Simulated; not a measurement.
# Ca3, PBE: a self-consistent calculation at fixed positions

Program: an electronic-structure code (development build), plane waves with its own PAW datasets. The system is an isolated atom, molecule or cluster in a periodic box.

## Input

Lengths are in Å, energies in eV and positions fractional. Keys for the starting density, mixing and convergence are left out.

```yaml
crystal:
  lattice:
    - [8.501227, 0.0, 0.0]
    - [0.0, 13.717401, 0.0]
    - [0.0, 0.0, 10.449124]
  atoms:
    - { symbol: Ca, position: [0.487145169, 0.697607, 0.613974355], spin: 0.6667 }
    - { symbol: Ca, position: [0.500661548, 0.499753259, 0.502907637], spin: 0.6667 }
    - { symbol: Ca, position: [0.512854831, 0.302393, 0.386025645], spin: 0.6667 }
kpoints:
  mp_grid: { grid: [1, 1, 1], shift: [0.0, 0.0, 0.0] }
magnetization:
  spin_polarized: true
scf:
  occupations: { method: fermi_dirac }
hamiltonian:
  pseudopotentials: { kind: paw }
  xc: pbe
basis:
  ecutwfc: 420
```

## Result

- Free energy: -5444.4537 eV per cell, -1814.8179 eV per atom (its zero depends on the PAW datasets)
- Energy extrapolated to zero smearing: -5444.3209 eV per cell
- Valence electrons: 30
- k-points at the start of the run: 1
- Spin: collinear
- Total spin moment of the cell: about 1.8 μB

Electrons near each atom are the smooth valence density's integral over a sphere (radii in Å: Ca 1.40). The spheres may overlap, only waves up to 11 Å⁻¹ are summed, and the values aren't ionic charges. The spin moments are the program's own, from other spheres that don't overlap.

| Atom | Electrons | Spin moment, μB |
|---|---|---|
| Ca 1 | 8.38 | 0.21 |
| Ca 2 | 8.51 | 0.38 |
| Ca 3 | 8.38 | 0.20 |

Long-wave Fourier components of the smooth valence density, as its integral over the cell times exp(-iG·r), in electrons:

| h k l | d, Å | Re | Im |
|---|---|---|---|
| 0 1 0 | 13.717 | -15.9 | -0.01 |
| 0 0 1 | 10.449 | -23.3 | 0.17 |
| 1 0 0 | 8.501 | -26.8 | 0.04 |
| 0 1 1 | 8.312 | 2.40 | -0.15 |
| 0 1 -1 | 8.312 | 24.4 | 0.18 |
| 1 1 0 | 7.226 | 15.7 | -0.02 |
| 1 -1 0 | 7.226 | 13.1 | -0.05 |
| 0 2 0 | 6.859 | -4.81 | 0.01 |
| 1 0 1 | 6.594 | 22.1 | -0.19 |
| 1 0 -1 | 6.594 | 20.3 | 0.12 |
| 1 1 1 | 5.943 | -3.50 | 0.17 |
| 1 1 -1 | 5.943 | -22.9 | -0.13 |
| 1 -1 1 | 5.943 | -21.6 | 0.20 |
| 1 -1 -1 | 5.943 | -1.07 | -0.10 |

This state isn't known to be the ground state.
